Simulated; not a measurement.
# YRbSe2, a composed functional: a self-consistent calculation at fixed positions

Program: an electronic-structure code (development build), plane waves with its own PAW datasets. The cell is a known structure type with other elements put in, then strained and with its atoms displaced. It was generated, and needn't be a real material.

## Input

Lengths are in Å, energies in eV and positions fractional. Keys for the starting density, mixing and convergence are left out.

```yaml
crystal:
  lattice:
    - [4.275362, 0.08726, 0.046349]
    - [-2.062111, 3.559747, -0.055076]
    - [-2.025292, 1.088193, 7.854128]
  atoms:
    - { symbol: "Y", position: [0.489493, 0.4577, 0.507843] }
    - { symbol: Rb, position: [0.994533, 0.999479, 0.011067] }
    - { symbol: Se, position: [0.17905, 0.740145, 0.707703] }
    - { symbol: Se, position: [0.745668, 0.233428, 0.307567] }
kpoints:
  mp_grid: { grid: [5, 5, 3], shift: [0.5, 0.5, 0.5] }
magnetization:
  spin_polarized: false
scf:
  occupations: { method: fermi_dirac }
  lower_state_search: "off"
hamiltonian:
  pseudopotentials: { kind: paw }
  xc:
    exchange: { pbe: { weight: 1.0, kappa: 1.225, mu: 0.1131 } }
    correlation: pbesol
basis:
  ecutwfc: 420
```

## Result

- Free energy: -17847.5600 eV per cell, -4461.8900 eV per atom (its zero depends on the PAW datasets)
- Energy extrapolated to zero smearing: -17847.5600 eV per cell
- Valence electrons: 52
- k-points at the start of the run: 38
- Spin: not polarised

Electrons near each atom are the smooth valence density's integral over a sphere (radii in Å: Y 1.40, Rb 1.40, Se 1.40). The spheres may overlap, only waves up to 11 Å⁻¹ are summed, and the values aren't ionic charges.

| Atom | Electrons |
|---|---|
| Y 1 | 8.79 |
| Rb 2 | 7.48 |
| Se 3 | 15.09 |
| Se 4 | 15.11 |

Long-wave Fourier components of the smooth valence density, as its integral over the cell times exp(-iG·r), in electrons:

| h k l | d, Å | Re | Im |
|---|---|---|---|
| 0 0 1 | 7.886 | -11.1 | 0.38 |
| 0 0 2 | 3.943 | -8.39 | 0.55 |
| 1 0 0 | 3.703 | 3.88 | 0.98 |
| 0 1 0 | 3.569 | -0.36 | -1.57 |
| 1 0 -1 | 3.558 | -12.0 | -5.55 |
| 1 -1 -1 | 3.553 | 0.94 | 1.85 |
| 1 -1 0 | 3.479 | -12.1 | -4.64 |
| 0 1 1 | 3.427 | -12.0 | 0.18 |
| 1 0 1 | 3.177 | 29.4 | 3.63 |
| 0 1 -1 | 3.101 | 30.4 | 4.75 |
| 1 -1 -2 | 3.043 | 29.1 | 5.22 |
| 1 0 -2 | 2.921 | 7.24 | 2.73 |
| 1 -1 1 | 2.909 | 10.1 | 2.30 |
| 0 1 2 | 2.840 | 11.0 | -1.51 |

This state isn't known to be the ground state.
